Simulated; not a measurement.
# Ir2Ti2S6, a composed functional: a self-consistent calculation at fixed positions

Program: an electronic-structure code (development build), plane waves with its own PAW datasets. The cell is a known structure type with other elements put in, then strained and with its atoms displaced. It was generated, and needn't be a real material.

## Input

Lengths are in Å, energies in eV and positions fractional. Keys for the starting density, mixing and convergence are left out.

```yaml
crystal:
  lattice:
    - [2.877271, 5.270771, -0.045833]
    - [-3.00148, 5.342483, 0.011989]
    - [-3.01308, 1.786817, 5.515552]
  atoms:
    - { symbol: Ir, position: [0.355994, 0.286383, 0.071549] }
    - { symbol: Ir, position: [0.652458, 0.710509, 0.934716] }
    - { symbol: Ti, position: [0.161142, 0.705923, 0.434692] }
    - { symbol: Ti, position: [0.864478, 0.277424, 0.566528] }
    - { symbol: S, position: [0.567221, 0.202662, 0.737126] }
    - { symbol: S, position: [0.216618, 0.837344, 0.730659] }
    - { symbol: S, position: [0.950753, 0.492249, 0.738288] }
    - { symbol: S, position: [0.437794, 0.788966, 0.266974] }
    - { symbol: S, position: [0.771294, 0.171508, 0.266667] }
    - { symbol: S, position: [0.045963, 0.519901, 0.254463] }
kpoints:
  mp_grid: { grid: [4, 4, 4], shift: [0.0, 0.5, 0.5] }
magnetization:
  spin_polarized: false
scf:
  occupations: { method: fermi_dirac, width: 0.0782 }
  lower_state_search: "off"
hamiltonian:
  pseudopotentials: { kind: paw }
  xc: { exchange: { slater: 0.15, b88: 0.85 }, correlation: pbe }
basis:
  ecutwfc: 420
```

## Result

- Free energy: -34207.2080 eV per cell, -3420.7208 eV per atom (its zero depends on the PAW datasets)
- Energy extrapolated to zero smearing: -34207.1530 eV per cell
- Valence electrons: 94
- k-points at the start of the run: 32
- Spin: not polarised

Electrons near each atom are the smooth valence density's integral over a sphere (radii in Å: Ir 1.40, Ti 1.40, S 1.32). The spheres may overlap, only waves up to 11 Å⁻¹ are summed, and the values aren't ionic charges.

| Atom | Electrons |
|---|---|
| Ir 1 | 15.90 |
| Ir 2 | 15.90 |
| Ti 3 | 11.57 |
| Ti 4 | 11.64 |
| S 5 | 5.54 |
| S 6 | 5.61 |
| S 7 | 5.48 |
| S 8 | 5.57 |
| S 9 | 5.53 |
| S 10 | 5.52 |

Long-wave Fourier components of the smooth valence density, as its integral over the cell times exp(-iG·r), in electrons:

| h k l | d, Å | Re | Im |
|---|---|---|---|
| 0 0 1 | 5.491 | 5.10 | -0.44 |
| 1 1 0 | 5.060 | -3.67 | 0.27 |
| 0 1 1 | 4.974 | -4.16 | 0.98 |
| 1 0 0 | 4.835 | -3.00 | -0.22 |
| 1 1 1 | 4.447 | -14.9 | 0.45 |
| 1 0 -1 | 4.369 | -11.5 | 0.07 |
| 0 1 0 | 4.366 | -11.9 | -0.05 |
| 1 1 -1 | 3.264 | -32.1 | 0.52 |
| 0 1 2 | 3.249 | -31.0 | 0.01 |
| 1 0 1 | 3.170 | -29.7 | 2.23 |
| 1 2 1 | 3.063 | 27.2 | -0.10 |
| 2 1 0 | 2.999 | 26.6 | -2.41 |
| 1 -1 -1 | 2.938 | 26.5 | -2.27 |
| 1 0 -2 | 2.792 | 1.00 | 0.49 |

This state isn't known to be the ground state.
